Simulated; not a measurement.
# Ga2SiMn3Ho3, PBE: a self-consistent calculation at fixed positions

Program: an electronic-structure code (development build), plane waves with its own PAW datasets. The cell is disordered. It was generated, and needn't be a real material.

## Input

Lengths are in Å, energies in eV and positions fractional. Keys for the starting density, mixing and convergence are left out.

```yaml
crystal:
  lattice:
    - [5.256449, -0.072132, -0.238678]
    - [0.878755, 5.443005, -1.248074]
    - [-0.131645, 0.226888, 6.525853]
  atoms:
    - { symbol: Ga, position: [0.65438, 0.965609, 0.564755] }
    - { symbol: Ga, position: [0.015461, 0.150461, 0.49723] }
    - { symbol: Si, position: [0.175759, 0.251647, 0.202242] }
    - { symbol: Mn, position: [0.184499, 0.805178, 0.698093] }
    - { symbol: Mn, position: [0.820343, 0.51562, 0.979346] }
    - { symbol: Mn, position: [0.691087, 0.523585, 0.585665] }
    - { symbol: Ho, position: [0.266315, 0.729274, 0.249769] }
    - { symbol: Ho, position: [0.695969, 0.037657, 0.141499] }
    - { symbol: Ho, position: [0.33842, 0.332856, 0.825886] }
kpoints:
  mp_grid: { grid: [4, 4, 3], shift: [0.5, 0.0, 0.5] }
magnetization:
  spin_polarized: false
scf:
  occupations: { method: fermi_dirac }
  lower_state_search: "off"
hamiltonian:
  pseudopotentials: { kind: paw }
  xc: pbe
basis:
  ecutwfc: 420
```

## Result

- Free energy: -53844.0759 eV per cell, -5982.6751 eV per atom (its zero depends on the PAW datasets)
- Energy extrapolated to zero smearing: -53842.9825 eV per cell
- Valence electrons: 138
- k-points at the start of the run: 24
- Spin: not polarised

Electrons near each atom are the smooth valence density's integral over a sphere (radii in Å: Ga 1.40, Si 1.40, Mn 1.40, Ho 1.40). The spheres may overlap, only waves up to 11 Å⁻¹ are summed, and the values aren't ionic charges.

| Atom | Electrons |
|---|---|
| Ga 1 | 12.11 |
| Ga 2 | 12.45 |
| Si 3 | 3.40 |
| Mn 4 | 14.10 |
| Mn 5 | 14.20 |
| Mn 6 | 14.23 |
| Ho 7 | 19.06 |
| Ho 8 | 19.07 |
| Ho 9 | 19.11 |

Long-wave Fourier components of the smooth valence density, as its integral over the cell times exp(-iG·r), in electrons:

| h k l | d, Å | Re | Im |
|---|---|---|---|
| 0 0 1 | 6.407 | -3.97 | 6.76 |
| 0 1 0 | 5.493 | 2.16 | 4.15 |
| 1 0 0 | 5.197 | -4.83 | 1.93 |
| 0 1 -1 | 4.607 | -23.9 | 10.5 |
| 1 0 -1 | 4.114 | -10.7 | 2.70 |
| 1 1 0 | 4.076 | 11.1 | 6.38 |
| 1 0 1 | 3.963 | 1.42 | -1.54 |
| 0 1 1 | 3.838 | -1.80 | -23.4 |
| 1 1 -1 | 3.730 | -18.2 | 28.3 |
| 1 -1 0 | 3.532 | -9.94 | 4.35 |
| 1 -1 1 | 3.221 | 16.7 | 17.4 |
| 1 1 1 | 3.207 | -10.8 | 6.28 |
| 0 0 2 | 3.204 | -3.52 | -22.9 |
| 0 1 -2 | 3.018 | -17.9 | 3.32 |

This state isn't known to be the ground state.
